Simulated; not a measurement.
# Cu2Sb2Sr, PBE with spin-orbit coupling: a self-consistent calculation at fixed positions

Program: an electronic-structure code (development build), plane waves with its own PAW datasets. The cell is a known structure type with other elements put in, at an estimated volume. It was generated, and needn't be a real material.

## Input

Lengths are in Å, energies in eV and positions fractional. Keys for the starting density, mixing and convergence are left out.

```yaml
crystal:
  lattice:
    - [2.255722, 3.907022, 0.0]
    - [-2.255722, 3.907022, 0.0]
    - [0.0, 0.0, 7.372216]
  atoms:
    - { symbol: Cu, position: [0.3333, 0.3334, 0.6297], spin: 1, spin_axis: [0.0, 0.0, 1.0] }
    - { symbol: Cu, position: [0.6667, 0.6666, 0.3703], spin: 1, spin_axis: [0.0, 0.0, 1.0] }
    - { symbol: Sb, position: [0.3333, 0.3334, 0.2387] }
    - { symbol: Sb, position: [0.6667, 0.6666, 0.7613] }
    - { symbol: Sr, position: [0.0, 0.0, 0.0] }
kpoints:
  mp_grid: { grid: [5, 5, 3], shift: [0.0, 0.0, 0.5] }
magnetization:
  noncollinear: true
  spin_orbit: true
scf:
  occupations: { method: fermi_dirac }
hamiltonian:
  pseudopotentials: { kind: paw_fr }
  xc: pbe
basis:
  ecutwfc: 420
```

## Result

- Free energy: -29770.3832 eV per cell, -5954.0766 eV per atom (its zero depends on the PAW datasets)
- Energy extrapolated to zero smearing: -29770.3279 eV per cell
- Valence electrons: 78
- k-points at the start of the run: 24
- Spin: spinor wavefunctions, with every site's spin moment under 0.01 μB

Electrons near each atom are the smooth valence density's integral over a sphere (radii in Å: Cu 1.40, Sb 1.40, Sr 1.40). The spheres may overlap, only waves up to 11 Å⁻¹ are summed, and the values aren't ionic charges.

| Atom | Electrons |
|---|---|
| Cu 1 | 18.20 |
| Cu 2 | 18.20 |
| Sb 3 | 13.14 |
| Sb 4 | 13.14 |
| Sr 5 | 8.16 |

Long-wave Fourier components of the smooth valence density, as its integral over the cell times exp(-iG·r), in electrons:

| h k l | d, Å | Re | Im |
|---|---|---|---|
| 0 0 1 | 7.372 | -14.4 | 0.00 |
| 0 1 0 | 3.907 | -20.8 | 0.00 |
| 1 0 0 | 3.907 | -20.7 | 0.00 |
| 1 1 0 | 3.907 | -20.7 | 0.00 |
| 0 0 2 | 3.686 | -16.6 | 0.00 |
| 0 1 1 | 3.452 | 17.5 | 0.00 |
| 0 1 -1 | 3.452 | 12.8 | 0.00 |
| 1 0 1 | 3.452 | 17.5 | 0.00 |
| 1 0 -1 | 3.452 | 12.8 | 0.00 |
| 1 1 1 | 3.452 | 12.8 | 0.00 |
| 1 1 -1 | 3.452 | 17.5 | 0.00 |
| 0 1 2 | 2.681 | -13.0 | 0.00 |
| 0 1 -2 | 2.681 | 38.6 | 0.00 |
| 1 0 2 | 2.681 | -13.0 | 0.00 |

This state isn't known to be the ground state.
